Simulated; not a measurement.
# As2SbI5, a composed functional: a self-consistent calculation at fixed positions

Program: an electronic-structure code (development build), plane waves with its own PAW datasets. The cell is a crystal's, with a point defect. It was generated, and needn't be a real material.

## Input

Lengths are in Å, energies in eV and positions fractional. Keys for the starting density, mixing and convergence are left out.

```yaml
crystal:
  lattice:
    - [3.511571, 6.085695, -0.003172]
    - [-3.499931, 6.078975, -0.033154]
    - [0.025842, -4.075681, 7.023179]
  atoms:
    - { symbol: As, position: [0.209578, 0.190075, 0.617293] }
    - { symbol: As, position: [0.824361, 0.80828, 0.429425] }
    - { symbol: Sb, position: [0.463105, 0.055521, 0.241742] }
    - { symbol: I, position: [0.77667, 0.42881, 0.24441] }
    - { symbol: I, position: [0.089558, 0.733316, 0.24663] }
    - { symbol: I, position: [0.576439, 0.962538, 0.773481] }
    - { symbol: I, position: [0.242533, 0.594693, 0.784294] }
    - { symbol: I, position: [0.92785, 0.282878, 0.769954] }
kpoints:
  mp_grid: { grid: [3, 3, 3], shift: [0.0, 0.0, 0.5] }
magnetization:
  spin_polarized: false
scf:
  occupations: { method: fermi_dirac }
  lower_state_search: "off"
hamiltonian:
  pseudopotentials: { kind: paw }
  xc: { exchange: slater, correlation: pbe }
basis:
  ecutwfc: 420
```

## Result

- Free energy: -52224.9794 eV per cell, -6528.1224 eV per atom (its zero depends on the PAW datasets)
- Energy extrapolated to zero smearing: -52224.8836 eV per cell
- Valence electrons: 130
- k-points at the start of the run: 14
- Spin: not polarised

Electrons near each atom are the smooth valence density's integral over a sphere (radii in Å: As 1.40, Sb 1.40, I 1.40). The spheres may overlap, only waves up to 11 Å⁻¹ are summed, and the values aren't ionic charges.

| Atom | Electrons |
|---|---|
| As 1 | 14.09 |
| As 2 | 14.01 |
| Sb 3 | 12.91 |
| I 4 | 15.02 |
| I 5 | 15.00 |
| I 6 | 15.10 |
| I 7 | 15.00 |
| I 8 | 15.06 |

Long-wave Fourier components of the smooth valence density, as its integral over the cell times exp(-iG·r), in electrons:

| h k l | d, Å | Re | Im |
|---|---|---|---|
| 0 0 1 | 7.011 | -13.6 | 4.56 |
| 1 1 -1 | 5.852 | 7.17 | 2.37 |
| 1 0 0 | 5.847 | 12.5 | 1.21 |
| 0 1 0 | 5.815 | 5.86 | 1.24 |
| 0 1 -1 | 5.280 | -27.8 | -4.77 |
| 1 0 -1 | 5.253 | -25.9 | -0.49 |
| 1 1 0 | 5.252 | -23.8 | 4.25 |
| 1 1 -2 | 3.990 | 14.5 | -0.42 |
| 1 0 1 | 3.986 | 8.91 | -3.64 |
| 0 1 1 | 3.954 | 9.88 | 1.16 |
| 2 1 -1 | 3.513 | -2.70 | 0.87 |
| 1 2 -1 | 3.507 | -6.42 | 6.14 |
| 1 -1 0 | 3.506 | -22.4 | -0.45 |
| 0 0 2 | 3.505 | -56.6 | 6.17 |

This state isn't known to be the ground state.
